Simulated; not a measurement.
# Sr2TiO4, r2SCAN +U: a self-consistent calculation at fixed positions

Program: an electronic-structure code (development build), plane waves with its own PAW datasets. The cell matches entry 1517788 of the Crystallography Open Database, at 0.976 times its volume per atom.

## Input

Lengths are in Å, energies in eV and positions fractional. Keys for the starting density, mixing and convergence are left out.

```yaml
crystal:
  lattice:
    - [-1.92597625, 1.92597625, 6.24801771]
    - [1.92597625, -1.92597625, 6.24801771]
    - [1.92597625, 1.92597625, -6.24801771]
  atoms:
    - { symbol: Sr, position: [0.355, 0.355, 0.0] }
    - { symbol: Sr, position: [0.645, 0.645, 0.0] }
    - { symbol: Ti, position: [0.0, 0.0, 0.0] }
    - { symbol: O, position: [0.5, 0.0, 0.5] }
    - { symbol: O, position: [0.0, 0.5, 0.5] }
    - { symbol: O, position: [0.152, 0.152, 0.0] }
    - { symbol: O, position: [0.848, 0.848, 0.0] }
kpoints:
  mp_grid: { grid: [5, 5, 7], shift: [0.5, 0.5, 0.0] }
magnetization:
  spin_polarized: true
scf:
  occupations: { method: cold, width: 0.0454 }
hamiltonian:
  pseudopotentials: { kind: paw }
  xc: r2scan
  hubbard: { projectors: atomic, sites: [{ species: Ti, l: d, u_eff: 6.6 }] }
basis:
  ecutwfc: 500
```

## Result

- Free energy: -11894.3731 eV per cell, -1699.1962 eV per atom (its zero depends on the PAW datasets)
- Energy extrapolated to zero smearing: -11894.3731 eV per cell
- Valence electrons: 56
- k-points at the start of the run: 54
- Spin: collinear, with every site's spin moment under 0.01 μB

Electrons near each atom are the smooth valence density's integral over a sphere (radii in Å: Sr 1.40, Ti 1.40, O 0.95). The spheres may overlap, only waves up to 11 Å⁻¹ are summed, and the values aren't ionic charges.

| Atom | Electrons |
|---|---|
| Sr 1 | 8.09 |
| Sr 2 | 8.09 |
| Ti 3 | 12.35 |
| O 4 | 5.86 |
| O 5 | 5.86 |
| O 6 | 5.74 |
| O 7 | 5.74 |

Eigenvalues of the Hubbard occupation matrices (spin up; spin down):

- Ti 3 3d: 0.25 0.28 0.28 0.51 0.54; 0.25 0.28 0.28 0.51 0.54

Long-wave Fourier components of the smooth valence density, as its integral over the cell times exp(-iG·r), in electrons:

| h k l | d, Å | Re | Im |
|---|---|---|---|
| 1 1 -1 | 6.248 | 13.9 | 0.00 |
| 0 1 -1 | 3.681 | 7.00 | 0.00 |
| 1 0 0 | 3.681 | 7.00 | 0.00 |
| 0 1 0 | 3.681 | 7.00 | 0.00 |
| 1 0 -1 | 3.681 | 7.00 | 0.00 |
| 2 2 -2 | 3.124 | 0.71 | 0.00 |
| 1 2 -2 | 2.828 | 6.19 | 0.00 |
| 1 2 -1 | 2.828 | 6.19 | 0.00 |
| 2 1 -1 | 2.828 | 6.19 | 0.00 |
| 2 1 -2 | 2.828 | 6.19 | 0.00 |
| 0 0 1 | 2.724 | 14.8 | 0.00 |
| 1 -1 0 | 2.724 | 14.8 | 0.00 |
| 0 2 -1 | 2.497 | -6.43 | 0.00 |
| 1 1 0 | 2.497 | -6.43 | 0.00 |

This state isn't known to be the ground state.
